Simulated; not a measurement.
# Ba3NiBi2O9, PBE +U: a self-consistent calculation at fixed positions

Program: an electronic-structure code (development build), plane waves with its own PAW datasets. The cell is a known structure type with other elements put in, at an estimated volume. It was generated, and needn't be a real material.

## Input

Lengths are in Å, energies in eV and positions fractional. Keys for the starting density, mixing and convergence are left out.

```yaml
crystal:
  lattice:
    - [6.061813, 0.0, 0.0]
    - [-3.030901, 5.249685, 0.0]
    - [0.0, 0.0, 7.451807]
  atoms:
    - { symbol: Ba, position: [0.33333, 0.66667, 0.6635] }
    - { symbol: Ba, position: [0.66667, 0.33333, 0.3365] }
    - { symbol: Ba, position: [0.0, 0.0, 0.0] }
    - { symbol: Ni, position: [0.0, 0.0, 0.5] }
    - { symbol: Bi, position: [0.33333, 0.66667, 0.1774] }
    - { symbol: Bi, position: [0.66667, 0.33333, 0.8226] }
    - { symbol: O, position: [0.5, 0.0, 0.0] }
    - { symbol: O, position: [0.0, 0.5, 0.0] }
    - { symbol: O, position: [0.5, 0.5, 0.0] }
    - { symbol: O, position: [0.16954, 0.3391, 0.3257] }
    - { symbol: O, position: [0.6609, 0.83044, 0.3257] }
    - { symbol: O, position: [0.16956, 0.83046, 0.3257] }
    - { symbol: O, position: [0.3391, 0.16954, 0.6743] }
    - { symbol: O, position: [0.83044, 0.6609, 0.6743] }
    - { symbol: O, position: [0.83046, 0.16956, 0.6743] }
kpoints:
  mp_grid: { grid: [4, 4, 3], shift: [0.0, 0.0, 0.5] }
magnetization:
  spin_polarized: false
scf:
  occupations: { method: fermi_dirac }
  lower_state_search: "off"
hamiltonian:
  pseudopotentials: { kind: paw }
  xc: pbe
  hubbard:
    projectors: all-electron-ortho-atomic
    sites: [{ species: Ni, l: d, u: 5.42, j: 0.43 }]
basis:
  ecutwfc: 420
```

## Result

- Free energy: -53587.7353 eV per cell, -3572.5157 eV per atom (its zero depends on the PAW datasets)
- Energy extrapolated to zero smearing: -53587.6815 eV per cell
- Valence electrons: 132
- k-points at the start of the run: 9
- Spin: not polarised

Electrons near each atom are the smooth valence density's integral over a sphere (radii in Å: Ba 1.40, Ni 1.38, Bi 1.40, O 0.95). The spheres may overlap, only waves up to 11 Å⁻¹ are summed, and the values aren't ionic charges.

| Atom | Electrons |
|---|---|
| Ba 1 | 7.34 |
| Ba 2 | 7.34 |
| Ba 3 | 7.36 |
| Ni 4 | 17.13 |
| Bi 5 | 13.17 |
| Bi 6 | 13.17 |
| O 7 | 5.63 |
| O 8 | 5.63 |
| O 9 | 5.63 |
| O 10 | 5.61 |
| O 11 | 5.61 |
| O 12 | 5.61 |
| O 13 | 5.61 |
| O 14 | 5.61 |
| O 15 | 5.61 |

Eigenvalues of the Hubbard occupation matrices (for one spin):

- Ni 4 3d: 0.63 0.63 1.00 1.00 1.00

Long-wave Fourier components of the smooth valence density, as its integral over the cell times exp(-iG·r), in electrons:

| h k l | d, Å | Re | Im |
|---|---|---|---|
| 0 0 1 | 7.452 | -4.26 | 0.00 |
| 0 1 0 | 5.250 | 3.83 | 0.00 |
| 1 -1 0 | 5.250 | 3.83 | 0.00 |
| 1 0 0 | 5.250 | 3.83 | 0.00 |
| 0 1 1 | 4.292 | -2.45 | 0.00 |
| 0 1 -1 | 4.292 | -35.1 | 0.00 |
| 1 -1 1 | 4.292 | -2.45 | 0.00 |
| 1 -1 -1 | 4.292 | -35.1 | 0.00 |
| 1 0 1 | 4.292 | -35.1 | 0.00 |
| 1 0 -1 | 4.292 | -2.45 | 0.00 |
| 0 0 2 | 3.726 | 1.00 | 0.00 |
| 0 1 2 | 3.038 | 26.0 | 0.00 |
| 0 1 -2 | 3.038 | 7.17 | 0.00 |
| 1 0 2 | 3.038 | 7.17 | 0.00 |

This state isn't known to be the ground state.
